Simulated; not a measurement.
# CsF6Bi, r2SCAN: a self-consistent calculation at fixed positions

Program: an electronic-structure code (development build), plane waves with its own PAW datasets. The cell is strained, with displaced atoms. It was generated, and needn't be a real material.

## Input

Lengths are in Å, energies in eV and positions fractional. Keys for the starting density, mixing and convergence are left out.

```yaml
crystal:
  lattice:
    - [4.028106, 2.249936, 2.817355]
    - [-3.958523, 2.21919, 2.742841]
    - [0.008164, -4.488494, 2.796165]
  atoms:
    - { symbol: Cs, position: [0.491941, 0.480413, 0.494073] }
    - { symbol: F, position: [0.709831, 0.766889, 0.139074] }
    - { symbol: F, position: [0.094612, 0.709814, 0.769447] }
    - { symbol: F, position: [0.801899, 0.118832, 0.702908] }
    - { symbol: F, position: [0.283319, 0.244325, 0.891845] }
    - { symbol: F, position: [0.919181, 0.315704, 0.223591] }
    - { symbol: F, position: [0.255325, 0.916171, 0.32059] }
    - { symbol: Bi, position: [0.966416, 0.010723, 0.009141] }
kpoints:
  mp_grid: { grid: [4, 4, 4], shift: [0.5, 0.0, 0.0] }
magnetization:
  spin_polarized: false
scf:
  occupations: { method: methfessel_paxton, width: 0.1065 }
  lower_state_search: "off"
hamiltonian:
  pseudopotentials: { kind: paw }
  xc: r2scan
basis:
  ecutwfc: 500
```

## Result

- Free energy: -22956.1127 eV per cell, -2869.5141 eV per atom (its zero depends on the PAW datasets)
- Energy extrapolated to zero smearing: -22956.1127 eV per cell
- Valence electrons: 66
- k-points at the start of the run: 32
- Spin: not polarised

Electrons near each atom are the smooth valence density's integral over a sphere (radii in Å: Cs 1.40, F 0.96, Bi 1.40). The spheres may overlap, only waves up to 11 Å⁻¹ are summed, and the values aren't ionic charges.

| Atom | Electrons |
|---|---|
| Cs 1 | 6.70 |
| F 2 | 6.70 |
| F 3 | 6.64 |
| F 4 | 6.73 |
| F 5 | 6.66 |
| F 6 | 6.73 |
| F 7 | 6.62 |
| Bi 8 | 13.00 |

Long-wave Fourier components of the smooth valence density, as the integral over the cell of the density times exp(-iG·r), in electrons:

| h k l | d, Å | Re | Im |
|---|---|---|---|
| 1 0 0 | 5.351 | 15.1 | 0.98 |
| 0 0 1 | 5.250 | 11.7 | -1.36 |
| 0 1 0 | 5.247 | 12.4 | -2.32 |
| 1 -1 0 | 3.993 | 10.4 | 2.92 |
| 1 0 -1 | 3.922 | 9.32 | 0.47 |
| 0 1 -1 | 3.895 | 6.57 | -0.92 |
| 1 0 1 | 3.595 | 15.5 | 4.00 |
| 0 1 1 | 3.551 | 13.1 | -1.59 |
| 1 1 0 | 3.541 | 11.6 | -0.60 |
| 1 -1 1 | 3.187 | 13.1 | 2.94 |
| 1 -1 -1 | 3.170 | 12.4 | 3.79 |
| 1 1 -1 | 3.113 | 13.4 | -1.94 |
| 1 1 1 | 2.785 | -22.6 | 5.43 |
| 2 0 0 | 2.676 | -5.20 | 5.72 |

This state isn't known to be the ground state.
